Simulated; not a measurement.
# CePd3Ga, a composed functional: a self-consistent calculation at fixed positions

Program: an electronic-structure code (development build), plane waves with its own PAW datasets. The cell is a known structure type with other elements put in, at an estimated volume. It was generated, and needn't be a real material.

## Input

Lengths are in Å, energies in eV and positions fractional. Keys for the starting density, mixing and convergence are left out.

```yaml
crystal:
  lattice:
    - [4.368915, 0.0, 0.0]
    - [0.0, 4.368915, 0.0]
    - [0.0, 0.0, 4.368915]
  atoms:
    - { symbol: Ce, position: [0.0, 0.0, 0.0] }
    - { symbol: Pd, position: [0.0, 0.5, 0.5] }
    - { symbol: Pd, position: [0.5, 0.0, 0.5] }
    - { symbol: Pd, position: [0.5, 0.5, 0.0] }
    - { symbol: Ga, position: [0.5, 0.5, 0.5] }
kpoints:
  mp_grid: { grid: [4, 4, 4], shift: [0.5, 0.5, 0.5] }
magnetization:
  spin_polarized: false
scf:
  occupations: { method: fermi_dirac }
  lower_state_search: "off"
hamiltonian:
  pseudopotentials: { kind: paw }
  xc: { exchange: b88, correlation: lyp }
basis:
  ecutwfc: 420
```

## Result

- Free energy: -31349.7642 eV per cell, -6269.9528 eV per atom (its zero depends on the PAW datasets)
- Energy extrapolated to zero smearing: -31349.6229 eV per cell
- Valence electrons: 79
- k-points at the start of the run: 4
- Spin: not polarised

Electrons near each atom are the smooth valence density's integral over a sphere (radii in Å: Ce 1.40, Pd 1.40, Ga 1.40). The spheres may overlap, only waves up to 11 Å⁻¹ are summed, and the values aren't ionic charges.

| Atom | Electrons |
|---|---|
| Ce 1 | 9.41 |
| Pd 2 | 17.80 |
| Pd 3 | 17.80 |
| Pd 4 | 17.80 |
| Ga 5 | 14.02 |

Long-wave Fourier components of the smooth valence density, as its integral over the cell times exp(-iG·r), in electrons:

| h k l | d, Å | Re | Im |
|---|---|---|---|
| 0 0 1 | 4.369 | -17.9 | 0.00 |
| 0 1 0 | 4.369 | -17.9 | 0.00 |
| 1 0 0 | 4.369 | -17.9 | 0.00 |
| 0 1 1 | 3.089 | 2.08 | 0.00 |
| 0 1 -1 | 3.089 | 2.08 | 0.00 |
| 1 0 1 | 3.089 | 2.08 | 0.00 |
| 1 0 -1 | 3.089 | 2.08 | 0.00 |
| 1 1 0 | 3.089 | 2.08 | 0.00 |
| 1 -1 0 | 3.089 | 2.08 | 0.00 |
| 1 1 1 | 2.522 | 24.9 | 0.00 |
| 1 1 -1 | 2.522 | 24.9 | 0.00 |
| 1 -1 1 | 2.522 | 24.9 | 0.00 |
| 1 -1 -1 | 2.522 | 24.9 | 0.00 |
| 0 0 2 | 2.184 | 34.7 | 0.00 |

This state isn't known to be the ground state.
